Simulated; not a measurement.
# ErAg2In, PBE with spin-orbit coupling: a self-consistent calculation at fixed positions

Program: an electronic-structure code (development build), plane waves with its own PAW datasets. The cell is a known structure type with other elements put in, at an estimated volume. It was generated, and needn't be a real material.

## Input

Lengths are in Å, energies in eV and positions fractional. Keys for the starting density, mixing and convergence are left out.

```yaml
crystal:
  lattice:
    - [0.0, 3.421083, 3.421083]
    - [3.421083, 0.0, 3.421083]
    - [3.421083, 3.421083, 0.0]
  atoms:
    - { symbol: Er, position: [0.0, 0.0, 0.0], spin: 3, spin_axis: [0.30483, 0.59959, 0.73998] }
    - { symbol: Ag, position: [0.25, 0.25, 0.25] }
    - { symbol: Ag, position: [0.75, 0.75, 0.75] }
    - { symbol: In, position: [0.5, 0.5, 0.5] }
kpoints:
  mp_grid: { grid: [5, 5, 5], shift: [0.0, 0.0, 0.0] }
magnetization:
  noncollinear: true
  spin_orbit: true
scf:
  occupations: { method: fermi_dirac }
hamiltonian:
  pseudopotentials: { kind: paw_fr }
  xc: pbe
basis:
  ecutwfc: 420
```

## Result

- Free energy: -32888.2616 eV per cell, -8222.0654 eV per atom (its zero depends on the PAW datasets)
- Energy extrapolated to zero smearing: -32888.1756 eV per cell
- Valence electrons: 73
- k-points at the start of the run: 63
- Spin: spinor wavefunctions
- Total spin moment of the cell: about (1.2, 1.3, 1.4) μB

Electrons near each atom are the smooth valence density's integral over a sphere (radii in Å: Er 1.40, Ag 1.40, In 1.40). The spheres may overlap, only waves up to 11 Å⁻¹ are summed, and the values aren't ionic charges. The spin moments are the program's own, under a smooth weight round each atom that overlaps its neighbours', so an atom can show some of a neighbour's spin and they needn't add up to the total.

| Atom | Electrons | Spin moment (x, y, z), μB |
|---|---|---|
| Er 1 | 20.00 | 1.16, 1.27, 1.29 |
| Ag 2 | 18.17 | 0.00, 0.00, 0.00 |
| Ag 3 | 18.17 | 0.00, 0.00, 0.00 |
| In 4 | 11.54 | 0.00, 0.00, 0.00 |

Long-wave Fourier components of the smooth valence density, as its integral over the cell times exp(-iG·r), in electrons:

| h k l | d, Å | Re | Im |
|---|---|---|---|
| 0 1 0 | 3.950 | 7.53 | 0.00 |
| 1 0 0 | 3.950 | 7.53 | 0.00 |
| 1 1 1 | 3.950 | 7.54 | 0.00 |
| 0 0 1 | 3.950 | 7.53 | 0.00 |
| 1 1 0 | 3.421 | -3.48 | 0.00 |
| 0 1 1 | 3.421 | -3.48 | 0.00 |
| 1 0 1 | 3.421 | -3.48 | 0.00 |
| 1 -1 0 | 2.419 | 39.2 | 0.00 |
| 1 2 1 | 2.419 | 39.2 | 0.00 |
| 2 1 1 | 2.419 | 39.2 | 0.00 |
| 0 1 -1 | 2.419 | 39.2 | 0.00 |
| 1 0 -1 | 2.419 | 39.2 | 0.00 |
| 1 1 2 | 2.419 | 39.2 | 0.00 |
| 0 2 1 | 2.063 | 5.65 | 0.00 |

This state isn't known to be the ground state. An open f shell has many self-consistent states, and a run often ends in a higher one.
